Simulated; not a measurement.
# PbOSr3, a composed functional: a self-consistent calculation at fixed positions

Program: an electronic-structure code (development build), plane waves with its own PAW datasets. The cell matches entry 1525463 of the Crystallography Open Database, at 0.991 times its volume per atom.

## Input

Lengths are in Å, energies in eV and positions fractional. Keys for the starting density, mixing and convergence are left out.

```yaml
crystal:
  lattice:
    - [5.13367853, 0.0, 0.0]
    - [0.0, 5.13367853, 0.0]
    - [0.0, 0.0, 5.13367853]
  atoms:
    - { symbol: Pb, position: [0.0, 0.0, 0.0] }
    - { symbol: O, position: [0.5, 0.5, 0.5] }
    - { symbol: Sr, position: [0.0, 0.5, 0.5] }
    - { symbol: Sr, position: [0.5, 0.0, 0.5] }
    - { symbol: Sr, position: [0.5, 0.5, 0.0] }
kpoints:
  mp_grid: { grid: [4, 4, 4], shift: [0.0, 0.0, 0.0] }
magnetization:
  spin_polarized: false
scf:
  occupations: { method: fermi_dirac, width: 0.0339 }
  lower_state_search: "off"
hamiltonian:
  pseudopotentials: { kind: paw }
  xc: { exchange: pbe, correlation: vwn5 }
basis:
  ecutwfc: 420
```

## Result

- Free energy: -23347.4760 eV per cell, -4669.4952 eV per atom (its zero depends on the PAW datasets)
- Energy extrapolated to zero smearing: -23347.4749 eV per cell
- Valence electrons: 50
- k-points at the start of the run: 10
- Spin: not polarised

Electrons near each atom are the smooth valence density's integral over a sphere (radii in Å: Pb 1.40, O 0.95, Sr 1.40). The spheres may overlap, only waves up to 11 Å⁻¹ are summed, and the values aren't ionic charges.

| Atom | Electrons |
|---|---|
| Pb 1 | 12.21 |
| O 2 | 5.68 |
| Sr 3 | 8.11 |
| Sr 4 | 8.11 |
| Sr 5 | 8.11 |

Long-wave Fourier components of the smooth valence density, as its integral over the cell times exp(-iG·r), in electrons:

| h k l | d, Å | Re | Im |
|---|---|---|---|
| 0 0 1 | 5.134 | -1.55 | 0.00 |
| 0 1 0 | 5.134 | -1.55 | 0.00 |
| 1 0 0 | 5.134 | -1.55 | 0.00 |
| 0 1 1 | 3.630 | 8.50 | 0.00 |
| 0 1 -1 | 3.630 | 8.50 | 0.00 |
| 1 0 1 | 3.630 | 8.50 | 0.00 |
| 1 0 -1 | 3.630 | 8.50 | 0.00 |
| 1 1 0 | 3.630 | 8.50 | 0.00 |
| 1 -1 0 | 3.630 | 8.50 | 0.00 |
| 1 1 1 | 2.964 | 16.5 | 0.00 |
| 1 1 -1 | 2.964 | 16.5 | 0.00 |
| 1 -1 1 | 2.964 | 16.5 | 0.00 |
| 1 -1 -1 | 2.964 | 16.5 | 0.00 |
| 0 0 2 | 2.567 | 21.7 | 0.00 |

This state isn't known to be the ground state.
